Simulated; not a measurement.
# CsTl, r2SCAN: a self-consistent calculation at fixed positions

Program: an electronic-structure code (development build), plane waves with its own PAW datasets. The cell is a known structure type with other elements put in, at an estimated volume. It was generated, and needn't be a real material.

## Input

Lengths are in Å, energies in eV and positions fractional. Keys for the starting density, mixing and convergence are left out.

```yaml
crystal:
  lattice:
    - [4.186921, 0.0, 0.0]
    - [0.0, 4.186921, 0.0]
    - [0.0, 0.0, 4.186921]
  atoms:
    - { symbol: Cs, position: [0.0, 0.0, 0.0] }
    - { symbol: Tl, position: [0.5, 0.5, 0.5] }
kpoints:
  mp_grid: { grid: [4, 4, 4], shift: [0.0, 0.0, 0.0] }
magnetization:
  spin_polarized: false
scf:
  occupations: { method: fermi_dirac }
  lower_state_search: "off"
hamiltonian:
  pseudopotentials: { kind: paw }
  xc: r2scan
basis:
  ecutwfc: 500
```

## Result

- Free energy: -17144.1248 eV per cell, -8572.0624 eV per atom (its zero depends on the PAW datasets)
- Energy extrapolated to zero smearing: -17144.0964 eV per cell
- Valence electrons: 22
- k-points at the start of the run: 10
- Spin: not polarised

Electrons near each atom are the smooth valence density's integral over a sphere (radii in Å: Cs 1.40, Tl 1.40). The spheres may overlap, only waves up to 11 Å⁻¹ are summed, and the values aren't ionic charges.

| Atom | Electrons |
|---|---|
| Cs 1 | 6.72 |
| Tl 2 | 11.29 |

Long-wave Fourier components of the smooth valence density, as its integral over the cell times exp(-iG·r), in electrons:

| h k l | d, Å | Re | Im |
|---|---|---|---|
| 0 0 1 | 4.187 | -4.31 | 0.00 |
| 0 1 0 | 4.187 | -4.31 | 0.00 |
| 1 0 0 | 4.187 | -4.31 | 0.00 |
| 0 1 1 | 2.961 | 9.66 | 0.00 |
| 0 1 -1 | 2.961 | 9.66 | 0.00 |
| 1 0 1 | 2.961 | 9.66 | 0.00 |
| 1 0 -1 | 2.961 | 9.66 | 0.00 |
| 1 1 0 | 2.961 | 9.66 | 0.00 |
| 1 -1 0 | 2.961 | 9.66 | 0.00 |
| 1 1 1 | 2.417 | -3.52 | 0.00 |
| 1 1 -1 | 2.417 | -3.52 | 0.00 |
| 1 -1 1 | 2.417 | -3.52 | 0.00 |
| 1 -1 -1 | 2.417 | -3.52 | 0.00 |
| 0 0 2 | 2.094 | 4.98 | 0.00 |

This state isn't known to be the ground state.
